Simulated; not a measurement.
# SbS4Cu3, r2SCAN: a self-consistent calculation at fixed positions

Program: an electronic-structure code (development build), plane waves with its own PAW datasets. The cell is strained, with displaced atoms. It was generated, and needn't be a real material.

## Input

Lengths are in Å, energies in eV and positions fractional. Keys for the starting density, mixing and convergence are left out.

```yaml
crystal:
  lattice:
    - [-0.056085, 5.40886, 0.015099]
    - [5.36693, -0.056085, -0.029529]
    - [2.684952, 2.661289, -5.417391]
  atoms:
    - { symbol: Sb, position: [0.997269, 0.009088, 0.998729] }
    - { symbol: S, position: [0.37311, 0.369654, 0.749854] }
    - { symbol: S, position: [0.616221, 0.123001, 0.257951] }
    - { symbol: S, position: [0.876293, 0.875693, 0.741558] }
    - { symbol: S, position: [0.135738, 0.626324, 0.246231] }
    - { symbol: Cu, position: [0.758936, 0.245564, 0.497872] }
    - { symbol: Cu, position: [0.262193, 0.754395, 0.498542] }
    - { symbol: Cu, position: [0.517274, 0.502969, 0.994271] }
kpoints:
  mp_grid: { grid: [4, 4, 4], shift: [0.5, 0.5, 0.0] }
magnetization:
  spin_polarized: true
scf:
  occupations: { method: fermi_dirac }
hamiltonian:
  pseudopotentials: { kind: paw }
  xc: r2scan
basis:
  ecutwfc: 500
```

## Result

- Free energy: -30018.3301 eV per cell, -3752.2913 eV per atom (its zero depends on the PAW datasets)
- Energy extrapolated to zero smearing: -30018.3240 eV per cell
- Valence electrons: 96
- k-points at the start of the run: 32
- Spin: collinear, with every site's spin moment under 0.01 μB

Electrons near each atom are the smooth valence density's integral over a sphere (radii in Å: Sb 1.40, S 1.32, Cu 1.40). The spheres may overlap, only waves up to 11 Å⁻¹ are summed, and the values aren't ionic charges.

| Atom | Electrons |
|---|---|
| Sb 1 | 13.31 |
| S 2 | 5.52 |
| S 3 | 5.51 |
| S 4 | 5.49 |
| S 5 | 5.44 |
| Cu 6 | 18.68 |
| Cu 7 | 18.72 |
| Cu 8 | 18.67 |

Long-wave Fourier components of the smooth valence density, as the integral over the cell of the density times exp(-iG·r), in electrons:

| h k l | d, Å | Re | Im |
|---|---|---|---|
| 0 0 1 | 5.410 | -5.47 | 0.32 |
| 1 0 0 | 4.848 | -5.84 | 1.61 |
| 0 1 1 | 4.828 | -6.51 | -0.74 |
| 1 0 1 | 4.827 | -5.08 | 1.54 |
| 0 1 0 | 4.787 | -4.19 | -0.38 |
| 1 -1 0 | 3.849 | -5.72 | 1.43 |
| 1 1 1 | 3.770 | -5.72 | -0.47 |
| 1 -1 -1 | 3.154 | 53.4 | -15.0 |
| 1 -1 1 | 3.119 | 53.5 | 9.46 |
| 1 1 2 | 3.099 | 53.5 | -13.4 |
| 1 1 0 | 3.087 | 52.9 | 6.76 |
| 0 1 2 | 3.009 | -4.61 | -1.01 |
| 1 0 -1 | 3.008 | -5.34 | 1.69 |
| 1 0 2 | 2.993 | -6.21 | 0.66 |

This state isn't known to be the ground state.
